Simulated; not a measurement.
# Si2CoCu3S8Cd2, r2SCAN: a self-consistent calculation at fixed positions

Program: an electronic-structure code (development build), plane waves with its own PAW datasets. The cell is a crystal's, with a point defect. It was generated, and needn't be a real material.

## Input

Lengths are in Å, energies in eV and positions fractional. Keys for the starting density, mixing and convergence are left out.

```yaml
crystal:
  lattice:
    - [7.459077, 0.186619, 0.021896]
    - [0.159117, 6.253011, -0.049523]
    - [0.018007, -0.047765, 6.423159]
  atoms:
    - { symbol: Si, position: [0.993518, 0.645726, 0.38938] }
    - { symbol: Si, position: [0.496835, 0.368271, 0.89738] }
    - { symbol: Co, position: [0.228678, 0.124047, 0.378304] }
    - { symbol: Cu, position: [0.261657, 0.82848, 0.871047] }
    - { symbol: Cu, position: [0.74377, 0.179315, 0.361283] }
    - { symbol: Cu, position: [0.72857, 0.832798, 0.865579] }
    - { symbol: S, position: [0.991094, 0.684156, 0.986484] }
    - { symbol: S, position: [0.519674, 0.34022, 0.475953] }
    - { symbol: S, position: [0.227705, 0.154437, 0.011517] }
    - { symbol: S, position: [0.23247, 0.831601, 0.507744] }
    - { symbol: S, position: [0.756524, 0.159766, 0.002657] }
    - { symbol: S, position: [0.762568, 0.824033, 0.498043] }
    - { symbol: S, position: [0.016425, 0.330004, 0.510119] }
    - { symbol: S, position: [0.506111, 0.641797, 0.015874] }
    - { symbol: Cd, position: [0.035323, 0.335411, 0.878572] }
    - { symbol: Cd, position: [0.477713, 0.700582, 0.352919] }
kpoints:
  mp_grid: { grid: [3, 3, 3], shift: [0.0, 0.0, 0.0] }
magnetization:
  spin_polarized: false
scf:
  occupations: { method: tetrahedron }
  lower_state_search: "off"
hamiltonian:
  pseudopotentials: { kind: paw }
  xc: r2scan
basis:
  ecutwfc: 500
```

## Result

- Free energy: -50086.7654 eV per cell, -3130.4228 eV per atom (its zero depends on the PAW datasets)
- Valence electrons: 170
- k-points at the start of the run: 14
- Spin: not polarised

Electrons near each atom are the smooth valence density's integral over a sphere (radii in Å: Si 1.40, Co 1.39, Cu 1.40, S 1.32, Cd 1.40). The spheres may overlap, only waves up to 11 Å⁻¹ are summed, and the values aren't ionic charges.

| Atom | Electrons |
|---|---|
| Si 1 | 3.59 |
| Si 2 | 3.62 |
| Co 3 | 16.97 |
| Cu 4 | 18.74 |
| Cu 5 | 18.88 |
| Cu 6 | 18.75 |
| S 7 | 5.47 |
| S 8 | 5.50 |
| S 9 | 5.88 |
| S 10 | 5.84 |
| S 11 | 5.45 |
| S 12 | 5.55 |
| S 13 | 5.67 |
| S 14 | 5.97 |
| Cd 15 | 19.49 |
| Cd 16 | 19.30 |

Long-wave Fourier components of the smooth valence density, as its integral over the cell times exp(-iG·r), in electrons:

| h k l | d, Å | Re | Im |
|---|---|---|---|
| 1 0 0 | 7.452 | -0.61 | -3.88 |
| 0 0 1 | 6.423 | 3.55 | -1.14 |
| 0 1 0 | 6.247 | 17.6 | 5.98 |
| 1 1 0 | 4.911 | 2.24 | -30.6 |
| 1 0 1 | 4.880 | 18.2 | 18.3 |
| 1 0 -1 | 4.850 | 11.6 | -21.6 |
| 1 -1 0 | 4.672 | -5.43 | 28.5 |
| 0 1 -1 | 4.513 | 12.9 | 17.1 |
| 0 1 1 | 4.443 | -20.4 | 12.3 |
| 1 1 -1 | 3.916 | -9.45 | 19.4 |
| 1 1 1 | 3.886 | -16.7 | -17.1 |
| 1 -1 1 | 3.807 | -4.71 | 3.42 |
| 1 -1 -1 | 3.751 | -0.90 | 8.65 |
| 2 0 0 | 3.726 | -28.7 | -11.4 |

This state isn't known to be the ground state.
